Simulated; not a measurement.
# Ni2Cr4O8, PBE +U: a self-consistent calculation at fixed positions

Program: an electronic-structure code (development build), plane waves with its own PAW datasets. The cell matches entry 1011030 of the Crystallography Open Database, at 1.036 times its volume per atom.

## Input

Lengths are in Å, energies in eV and positions fractional. Keys for the starting density, mixing and convergence are left out.

```yaml
crystal:
  lattice:
    - [0.0, 4.19876032, 4.19876032]
    - [4.19876032, 0.0, 4.19876032]
    - [4.19876032, 4.19876032, 0.0]
  atoms:
    - { symbol: Ni, position: [0.0, 0.0, 0.0], spin: 2.0 }
    - { symbol: Ni, position: [0.25, 0.25, 0.25], spin: 2.0 }
    - { symbol: Cr, position: [0.625, 0.625, 0.625], spin: 3.0 }
    - { symbol: Cr, position: [0.125, 0.625, 0.625], spin: -3.0 }
    - { symbol: Cr, position: [0.625, 0.625, 0.125], spin: -3.0 }
    - { symbol: Cr, position: [0.625, 0.125, 0.625], spin: -3.0 }
    - { symbol: O, position: [0.375, 0.375, 0.375] }
    - { symbol: O, position: [0.375, 0.875, 0.875] }
    - { symbol: O, position: [0.375, 0.375, 0.875] }
    - { symbol: O, position: [0.875, 0.375, 0.875] }
    - { symbol: O, position: [0.875, 0.375, 0.375] }
    - { symbol: O, position: [0.875, 0.875, 0.875] }
    - { symbol: O, position: [0.375, 0.875, 0.375] }
    - { symbol: O, position: [0.875, 0.875, 0.375] }
kpoints:
  mp_grid: { grid: [4, 4, 4], shift: [0.0, 0.0, 0.0] }
magnetization:
  spin_polarized: true
scf:
  occupations: { method: gaussian, width: 0.1923 }
hamiltonian:
  pseudopotentials: { kind: paw }
  xc: pbe
  hubbard:
    projectors: all-electron-ortho-atomic
    sites:
      - { species: Cr, l: d, u_eff: 3.64 }
      - { species: Ni, l: d, u_eff: 3.01 }
basis:
  ecutwfc: 420
```

## Result

- Free energy: -29719.8139 eV per cell, -2122.8438 eV per atom (its zero depends on the PAW datasets)
- Energy extrapolated to zero smearing: -29719.8138 eV per cell
- Valence electrons: 140
- k-points at the start of the run: 13
- Spin: collinear
- Total spin moment of the cell: about -2.0 μB

Electrons near each atom are the smooth valence density's integral over a sphere (radii in Å: Ni 1.38, Cr 1.40, O 0.95). The spheres may overlap, only waves up to 11 Å⁻¹ are summed, and the values aren't ionic charges. The spin moments are the program's own, from other spheres that don't overlap.

| Atom | Electrons | Spin moment, μB |
|---|---|---|
| Ni 1 | 18.73 | 1.53 |
| Ni 2 | 18.73 | 1.53 |
| Cr 3 | 13.41 | 2.64 |
| Cr 4 | 13.43 | -2.62 |
| Cr 5 | 13.43 | -2.62 |
| Cr 6 | 13.43 | -2.62 |
| O 7 | 5.73 | 0.10 |
| O 8 | 5.72 | 0.08 |
| O 9 | 5.72 | 0.08 |
| O 10 | 5.72 | 0.08 |
| O 11 | 5.72 | 0.08 |
| O 12 | 5.73 | 0.10 |
| O 13 | 5.72 | 0.08 |
| O 14 | 5.72 | 0.08 |

Long-wave Fourier components of the smooth valence density, as its integral over the cell times exp(-iG·r), in electrons:

| h k l | d, Å | Re | Im |
|---|---|---|---|
| 0 0 1 | 4.848 | -0.57 | 0.57 |
| 0 1 0 | 4.848 | -0.57 | 0.57 |
| 1 0 0 | 4.848 | -0.57 | 0.57 |
| 1 1 1 | 4.848 | -0.64 | -0.64 |
| 0 1 1 | 4.199 | 0.00 | -0.03 |
| 1 0 1 | 4.199 | 0.00 | -0.03 |
| 1 1 0 | 4.199 | 0.00 | -0.03 |
| 0 1 -1 | 2.969 | 26.7 | 0.00 |
| 1 0 -1 | 2.969 | 26.7 | 0.00 |
| 1 1 2 | 2.969 | 26.6 | 0.00 |
| 1 2 1 | 2.969 | 26.6 | 0.00 |
| 1 -1 0 | 2.969 | 26.7 | 0.00 |
| 2 1 1 | 2.969 | 26.6 | 0.00 |
| 0 1 2 | 2.532 | 23.9 | 23.9 |

This state isn't known to be the ground state.
